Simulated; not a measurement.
# F6PdZn, a composed functional: a self-consistent calculation at fixed positions

Program: an electronic-structure code (development build), plane waves with its own PAW datasets. The cell is a slab in vacuum. It was generated, and needn't be a real material.

## Input

Lengths are in Å, energies in eV and positions fractional. Keys for the starting density, mixing and convergence are left out.

```yaml
crystal:
  lattice:
    - [4.959232, 0.0, 0.0]
    - [-2.472878, 4.797921, 0.0]
    - [0.0, 0.0, 13.409414]
  atoms:
    - { symbol: F, position: [0.665552, 0.774829, 0.016346] }
    - { symbol: F, position: [0.535917, 0.596621, 0.216599] }
    - { symbol: F, position: [0.072041, 0.652025, 0.125174] }
    - { symbol: F, position: [0.58577, 0.063597, 0.181869] }
    - { symbol: F, position: [0.098774, 0.977311, 0.285137] }
    - { symbol: F, position: [0.191727, 0.163598, 0.06778] }
    - { symbol: Pd, position: [0.341489, 0.790752, 0.243488] }
    - { symbol: Zn, position: [0.622055, 0.451668, 0.095575] }
kpoints:
  mp_grid: { grid: [4, 4, 1], shift: [0.5, 0.0, 0.0] }
magnetization:
  spin_polarized: false
scf:
  occupations: { method: fermi_dirac }
  lower_state_search: "off"
hamiltonian:
  pseudopotentials: { kind: paw }
  xc: { exchange: { pbe: 0.24, b88: 0.76 }, correlation: lyp }
basis:
  ecutwfc: 420
```

## Result

- Free energy: -15163.2405 eV per cell, -1895.4051 eV per atom (its zero depends on the PAW datasets)
- Energy extrapolated to zero smearing: -15163.1026 eV per cell
- Valence electrons: 72
- k-points at the start of the run: 8
- Spin: not polarised

Electrons near each atom are the smooth valence density's integral over a sphere (radii in Å: F 0.96, Pd 1.40, Zn 1.40). The spheres may overlap, only waves up to 11 Å⁻¹ are summed, and the values aren't ionic charges.

| Atom | Electrons |
|---|---|
| F 1 | 6.53 |
| F 2 | 6.83 |
| F 3 | 6.63 |
| F 4 | 6.87 |
| F 5 | 6.62 |
| F 6 | 6.54 |
| Pd 7 | 18.52 |
| Zn 8 | 11.37 |

Long-wave Fourier components of the smooth valence density, as its integral over the cell times exp(-iG·r), in electrons:

| h k l | d, Å | Re | Im |
|---|---|---|---|
| 0 0 1 | 13.409 | 31.4 | -52.2 |
| 0 0 2 | 6.705 | -17.5 | -29.3 |
| 0 1 0 | 4.798 | 2.01 | 19.3 |
| 0 1 1 | 4.518 | 10.1 | -0.96 |
| 0 1 -1 | 4.518 | -22.4 | 6.32 |
| 0 0 3 | 4.470 | -6.42 | 4.06 |
| 1 0 0 | 4.408 | -16.2 | -7.47 |
| 1 -1 0 | 4.403 | 1.35 | -5.41 |
| 1 0 1 | 4.188 | -18.6 | 17.9 |
| 1 0 -1 | 4.188 | 3.24 | -7.15 |
| 1 -1 1 | 4.183 | 3.66 | 2.67 |
| 1 -1 -1 | 4.183 | 11.3 | -10.6 |
| 0 1 2 | 3.902 | -8.15 | -4.39 |
| 0 1 -2 | 3.902 | -8.09 | -23.2 |

This state isn't known to be the ground state.
